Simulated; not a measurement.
# Bi4I4S4, a composed functional: a self-consistent calculation at fixed positions

Program: an electronic-structure code (development build), plane waves with its own PAW datasets. The cell is a slab in vacuum. It was generated, and needn't be a real material.

## Input

Lengths are in Å, energies in eV and positions fractional. Keys for the starting density, mixing and convergence are left out.

```yaml
crystal:
  lattice:
    - [8.452837, 0.0, 0.0]
    - [-0.377634, 10.317545, 0.0]
    - [0.0, 0.0, 19.29326316]
  atoms:
    - { symbol: Bi, position: [0.116662, 0.105603, 0.55704323] }
    - { symbol: Bi, position: [0.867978, 0.868972, 0.44471927] }
    - { symbol: Bi, position: [0.640499, 0.37998, 0.54395249] }
    - { symbol: Bi, position: [0.362072, 0.617891, 0.44469423] }
    - { symbol: I, position: [0.480601, 0.818685, 0.54604259] }
    - { symbol: I, position: [0.507122, 0.1765, 0.44587039] }
    - { symbol: I, position: [0.973342, 0.690001, 0.54810277] }
    - { symbol: I, position: [0.035393, 0.31913, 0.44470605] }
    - { symbol: S, position: [0.827805, 0.03034, 0.55943171] }
    - { symbol: S, position: [0.173023, 0.954539, 0.44143424] }
    - { symbol: S, position: [0.31662, 0.451284, 0.54796923] }
    - { symbol: S, position: [0.678404, 0.532349, 0.44056829] }
kpoints:
  mp_grid: { grid: [2, 2, 1], shift: [0.0, 0.5, 0.0] }
magnetization:
  spin_polarized: false
scf:
  occupations: { method: fermi_dirac }
  lower_state_search: "off"
hamiltonian:
  pseudopotentials: { kind: paw }
  xc: { exchange: { pbe: 0.72, rpw86: 0.28 }, correlation: pbe }
efield:
  axis: 3
  dipole_correction: true
basis:
  ecutwfc: 420
```

## Result

- Free energy: -83417.5620 eV per cell, -6951.4635 eV per atom (its zero depends on the PAW datasets)
- Energy extrapolated to zero smearing: -83417.5526 eV per cell
- Valence electrons: 152
- k-points at the start of the run: 2
- Spin: not polarised

Electrons near each atom are the smooth valence density's integral over a sphere (radii in Å: Bi 1.40, I 1.40, S 1.32). The spheres may overlap, only waves up to 11 Å⁻¹ are summed, and the values aren't ionic charges.

| Atom | Electrons |
|---|---|
| Bi 1 | 12.62 |
| Bi 2 | 12.61 |
| Bi 3 | 12.62 |
| Bi 4 | 12.59 |
| I 5 | 15.03 |
| I 6 | 15.03 |
| I 7 | 15.05 |
| I 8 | 15.00 |
| S 9 | 5.16 |
| S 10 | 5.11 |
| S 11 | 5.11 |
| S 12 | 5.15 |

Long-wave Fourier components of the smooth valence density, as its integral over the cell times exp(-iG·r), in electrons:

| h k l | d, Å | Re | Im |
|---|---|---|---|
| 0 0 1 | 19.293 | -141 | -2.76 |
| 0 1 0 | 10.318 | 1.23 | 1.96 |
| 0 0 2 | 9.647 | 112 | 4.44 |
| 0 1 1 | 9.098 | -5.55 | -0.21 |
| 0 1 -1 | 9.098 | 3.89 | -3.92 |
| 1 0 0 | 8.447 | 1.78 | -1.09 |
| 1 0 1 | 7.738 | -2.46 | 2.29 |
| 1 0 -1 | 7.738 | -0.11 | -0.52 |
| 0 1 2 | 7.046 | 8.61 | -0.78 |
| 0 1 -2 | 7.046 | -9.04 | 5.41 |
| 1 -1 0 | 6.657 | 11.6 | -1.50 |
| 0 0 3 | 6.431 | -71.6 | -4.44 |
| 1 1 0 | 6.422 | 7.16 | 0.89 |
| 1 0 2 | 6.355 | 2.16 | -2.68 |

This state isn't known to be the ground state.
